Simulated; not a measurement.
# Ni2Ge2Sm, PBE: a self-consistent calculation at fixed positions

Program: an electronic-structure code (development build), plane waves with its own PAW datasets. The cell is a known structure type with other elements put in, at an estimated volume. It was generated, and needn't be a real material.

## Input

Lengths are in Å, energies in eV and positions fractional. Keys for the starting density, mixing and convergence are left out.

```yaml
crystal:
  lattice:
    - [0.0, 4.07152339, 0.0]
    - [4.07152339, 0.0, 0.0]
    - [2.0357617, 2.0357617, -5.11654118]
  atoms:
    - { symbol: Ni, position: [0.75, 0.25, 0.5], spin: 2.0 }
    - { symbol: Ni, position: [0.25, 0.75, 0.5], spin: 2.0 }
    - { symbol: Ge, position: [0.375, 0.375, 0.25] }
    - { symbol: Ge, position: [0.625, 0.625, 0.75] }
    - { symbol: Sm, position: [0.0, 0.0, 0.0], spin: 5.0 }
kpoints:
  mp_grid: { grid: [5, 5, 4], shift: [0.0, 0.0, 0.0] }
magnetization:
  spin_polarized: true
scf:
  occupations: { method: fermi_dirac }
hamiltonian:
  pseudopotentials: { kind: paw }
  xc: pbe
basis:
  ecutwfc: 420
```

## Result

- Free energy: -28517.0654 eV per cell, -5703.4131 eV per atom (its zero depends on the PAW datasets)
- Energy extrapolated to zero smearing: -28516.9007 eV per cell
- Valence electrons: 80
- k-points at the start of the run: 51 (the crystal's symmetry wasn't imposed)
- Spin: collinear
- Total spin moment of the cell: about 5.9 μB

Electrons near each atom are the smooth valence density's integral over a sphere (radii in Å: Ni 1.38, Ge 1.40, Sm 1.40). The spheres may overlap, only waves up to 11 Å⁻¹ are summed, and the values aren't ionic charges. The spin moments are the program's own, from other spheres that don't overlap.

| Atom | Electrons | Spin moment, μB |
|---|---|---|
| Ni 1 | 17.75 | 0.07 |
| Ni 2 | 17.75 | 0.07 |
| Ge 3 | 13.27 | 0.00 |
| Ge 4 | 13.27 | 0.00 |
| Sm 5 | 13.85 | 5.53 |

Long-wave Fourier components of the smooth valence density, as its integral over the cell times exp(-iG·r), in electrons:

| h k l | d, Å | Re | Im |
|---|---|---|---|
| 0 0 1 | 5.117 | -19.9 | 0.00 |
| 0 1 1 | 3.783 | -4.82 | 0.00 |
| 1 0 1 | 3.783 | -4.81 | 0.00 |
| 0 1 0 | 3.783 | -4.82 | 0.00 |
| 1 0 0 | 3.783 | -4.81 | 0.00 |
| 1 1 1 | 2.879 | 0.50 | 0.00 |
| 1 -1 0 | 2.879 | 0.50 | 0.00 |
| 0 1 2 | 2.615 | 20.1 | 0.00 |
| 1 0 2 | 2.615 | 20.1 | 0.00 |
| 0 1 -1 | 2.615 | 20.1 | 0.00 |
| 1 0 -1 | 2.615 | 20.1 | 0.00 |
| 0 0 2 | 2.558 | 14.6 | 0.00 |
| 1 1 2 | 2.509 | 31.8 | 0.00 |
| 1 -1 1 | 2.509 | 31.8 | 0.00 |

This state isn't known to be the ground state. An open f shell has many self-consistent states, and a run often ends in a higher one.
